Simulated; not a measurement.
# Mo2Al2B2, PBE: a self-consistent calculation at fixed positions

Program: an electronic-structure code (development build), plane waves with its own PAW datasets. The cell is a slab in vacuum. It was generated, and needn't be a real material.

## Input

Lengths are in Å, energies in eV and positions fractional. Keys for the starting density, mixing and convergence are left out.

```yaml
crystal:
  lattice:
    - [2.996705, 0.0, 0.0]
    - [-0.065588, -3.08057, 0.0]
    - [0.0, 0.0, 22.23522267]
  atoms:
    - { symbol: Mo, position: [0.822618, 0.780047, 0.55326582] }
    - { symbol: Mo, position: [0.764056, 0.237901, 0.44350994] }
    - { symbol: Al, position: [0.300365, 0.778828, 0.38227636] }
    - { symbol: Al, position: [0.353872, 0.279586, 0.61772364] }
    - { symbol: B, position: [0.339758, 0.255649, 0.52009558] }
    - { symbol: B, position: [0.301402, 0.767921, 0.47630619] }
kpoints:
  mp_grid: { grid: [6, 6, 1], shift: [0.0, 0.0, 0.0] }
magnetization:
  spin_polarized: false
scf:
  occupations: { method: fermi_dirac }
  lower_state_search: "off"
hamiltonian:
  pseudopotentials: { kind: paw }
  xc: pbe
efield:
  axis: 3
  dipole_correction: true
basis:
  ecutwfc: 420
```

## Result

- Free energy: -11298.4485 eV per cell, -1883.0748 eV per atom (its zero depends on the PAW datasets)
- Energy extrapolated to zero smearing: -11298.4091 eV per cell
- Valence electrons: 40
- k-points at the start of the run: 20
- Spin: not polarised

Electrons near each atom are the smooth valence density's integral over a sphere (radii in Å: Mo 1.40, Al 1.40, B 1.15). The spheres may overlap, only waves up to 11 Å⁻¹ are summed, and the values aren't ionic charges.

| Atom | Electrons |
|---|---|
| Mo 1 | 13.34 |
| Mo 2 | 13.44 |
| Al 3 | 2.56 |
| Al 4 | 2.41 |
| B 5 | 3.58 |
| B 6 | 3.60 |

Long-wave Fourier components of the smooth valence density, as the integral over the cell of the density times exp(-iG·r), in electrons:

| h k l | d, Å | Re | Im |
|---|---|---|---|
| 0 0 1 | 22.235 | -36.2 | -0.33 |
| 0 0 2 | 11.118 | 26.6 | 0.54 |
| 0 0 3 | 7.412 | -14.9 | -0.56 |
| 0 0 4 | 5.559 | 4.75 | 0.37 |
| 0 0 5 | 4.447 | 2.56 | -0.02 |
| 0 0 6 | 3.706 | -7.25 | -0.38 |
| 0 0 7 | 3.176 | 10.0 | 0.73 |
| 0 1 0 | 3.081 | 2.30 | -0.14 |
| 0 1 1 | 3.051 | -6.50 | 0.20 |
| 0 1 -1 | 3.051 | 2.22 | -0.05 |
| 1 0 0 | 2.996 | 2.43 | 11.5 |
| 1 0 1 | 2.969 | -1.97 | -9.89 |
| 1 0 -1 | 2.969 | -2.60 | -11.5 |
| 0 1 2 | 2.969 | 9.85 | -0.19 |

This state isn't known to be the ground state.
